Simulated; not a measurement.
# ZrGaNi2, PBE with spin-orbit coupling: a self-consistent calculation at fixed positions

Program: an electronic-structure code (development build), plane waves with its own PAW datasets. The cell is strained, with displaced atoms. It was generated, and needn't be a real material.

## Input

Lengths are in Å, energies in eV and positions fractional. Keys for the starting density, mixing and convergence are left out.

```yaml
crystal:
  lattice:
    - [-0.043309, 3.088254, 3.111638]
    - [3.073071, -0.014087, 3.082416]
    - [3.074597, 3.060558, -0.015613]
  atoms:
    - { symbol: Zr, position: [0.500318, 0.497134, 0.499224] }
    - { symbol: Ga, position: [0.997336, 0.027424, 0.995814] }
    - { symbol: Ni, position: [0.240153, 0.214222, 0.261149] }
    - { symbol: Ni, position: [0.760014, 0.729087, 0.761439] }
kpoints:
  mp_grid: { grid: [5, 5, 5], shift: [0.5, 0.5, 0.5] }
magnetization:
  noncollinear: true
  spin_orbit: true
scf:
  occupations: { method: cold, width: 0.0413 }
hamiltonian:
  pseudopotentials: { kind: paw_fr }
  xc: pbe
basis:
  ecutwfc: 420
```

## Result

- Free energy: -19649.8622 eV per cell, -4912.4655 eV per atom (its zero depends on the PAW datasets)
- Energy extrapolated to zero smearing: -19649.8612 eV per cell
- Valence electrons: 61
- k-points at the start of the run: 63
- Spin: spinor wavefunctions, with every site's spin moment under 0.01 μB

Electrons near each atom are the smooth valence density's integral over a sphere (radii in Å: Zr 1.40, Ga 1.40, Ni 1.38). The spheres may overlap, only waves up to 11 Å⁻¹ are summed, and the values aren't ionic charges.

| Atom | Electrons |
|---|---|
| Zr 1 | 10.11 |
| Ga 2 | 12.20 |
| Ni 3 | 17.78 |
| Ni 4 | 17.74 |

Long-wave Fourier components of the smooth valence density, as the integral over the cell of the density times exp(-iG·r), in electrons:

| h k l | d, Å | Re | Im |
|---|---|---|---|
| 1 0 0 | 3.611 | 4.66 | 0.18 |
| 0 0 1 | 3.568 | 2.86 | 0.22 |
| 0 1 0 | 3.566 | 4.04 | -1.58 |
| 1 1 1 | 3.544 | -0.45 | -1.77 |
| 1 1 0 | 3.105 | -11.8 | -6.24 |
| 0 1 1 | 3.095 | -12.2 | -4.19 |
| 1 0 1 | 3.081 | -12.2 | 2.40 |
| 1 0 -1 | 2.208 | 33.7 | 1.50 |
| 1 -1 0 | 2.199 | 33.2 | -2.69 |
| 2 1 1 | 2.192 | 33.1 | 1.59 |
| 0 1 -1 | 2.182 | 32.6 | 4.12 |
| 1 2 1 | 2.176 | 31.9 | 4.18 |
| 1 1 2 | 2.169 | 33.1 | 0.13 |
| 2 1 0 | 1.882 | 0.41 | -1.54 |

A later search on this cell and these settings reached a state 1.1 meV per atom lower, so the state above isn't the ground state.
